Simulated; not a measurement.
# F6KAgCs2, PBE: a self-consistent calculation at fixed positions

Program: an electronic-structure code (development build), plane waves with its own PAW datasets. The cell matches entry 1509285 of the Crystallography Open Database, at 0.971 times its volume per atom.

## Input

Lengths are in Å, energies in eV and positions fractional. Keys for the starting density, mixing and convergence are left out.

```yaml
crystal:
  lattice:
    - [0.0, 4.542023, 4.542023]
    - [4.542023, 0.0, 4.542023]
    - [4.542023, 4.542023, 0.0]
  atoms:
    - { symbol: F, position: [0.77, 0.23, 0.23] }
    - { symbol: F, position: [0.23, 0.77, 0.23] }
    - { symbol: F, position: [0.23, 0.77, 0.77] }
    - { symbol: F, position: [0.77, 0.23, 0.77] }
    - { symbol: F, position: [0.23, 0.23, 0.77] }
    - { symbol: F, position: [0.77, 0.77, 0.23] }
    - { symbol: K, position: [0.5, 0.5, 0.5] }
    - { symbol: Ag, position: [0.0, 0.0, 0.0] }
    - { symbol: Cs, position: [0.25, 0.25, 0.25] }
    - { symbol: Cs, position: [0.75, 0.75, 0.75] }
kpoints:
  mp_grid: { grid: [4, 4, 4], shift: [0.0, 0.0, 0.0] }
magnetization:
  spin_polarized: false
scf:
  occupations: { method: fermi_dirac }
  lower_state_search: "off"
hamiltonian:
  pseudopotentials: { kind: paw }
  xc: pbe
basis:
  ecutwfc: 420
```

## Result

- Free energy: -25324.4607 eV per cell, -2532.4461 eV per atom (its zero depends on the PAW datasets)
- Energy extrapolated to zero smearing: -25324.3319 eV per cell
- Valence electrons: 88
- k-points at the start of the run: 8
- Spin: not polarised

Electrons near each atom are the smooth valence density's integral over a sphere (radii in Å: F 0.96, K 1.40, Ag 1.40, Cs 1.40). The spheres may overlap, only waves up to 11 Å⁻¹ are summed, and the values aren't ionic charges.

| Atom | Electrons |
|---|---|
| F 1 | 6.66 |
| F 2 | 6.66 |
| F 3 | 6.66 |
| F 4 | 6.66 |
| F 5 | 6.66 |
| F 6 | 6.66 |
| K 7 | 7.97 |
| Ag 8 | 18.15 |
| Cs 9 | 6.70 |
| Cs 10 | 6.70 |

Long-wave Fourier components of the smooth valence density, as its integral over the cell times exp(-iG·r), in electrons:

| h k l | d, Å | Re | Im |
|---|---|---|---|
| 0 0 1 | 5.245 | 13.9 | 0.00 |
| 0 1 0 | 5.245 | 13.9 | 0.00 |
| 1 0 0 | 5.245 | 13.9 | 0.00 |
| 1 1 1 | 5.245 | 13.9 | 0.00 |
| 0 1 1 | 4.542 | 24.6 | 0.00 |
| 1 0 1 | 4.542 | 24.6 | 0.00 |
| 1 1 0 | 4.542 | 24.6 | 0.00 |
| 0 1 -1 | 3.212 | 14.5 | 0.00 |
| 1 0 -1 | 3.212 | 14.5 | 0.00 |
| 1 1 2 | 3.212 | 14.5 | 0.00 |
| 1 2 1 | 3.212 | 14.5 | 0.00 |
| 1 -1 0 | 3.212 | 14.5 | 0.00 |
| 2 1 1 | 3.212 | 14.5 | 0.00 |
| 0 1 2 | 2.739 | 5.74 | 0.00 |

This state isn't known to be the ground state.
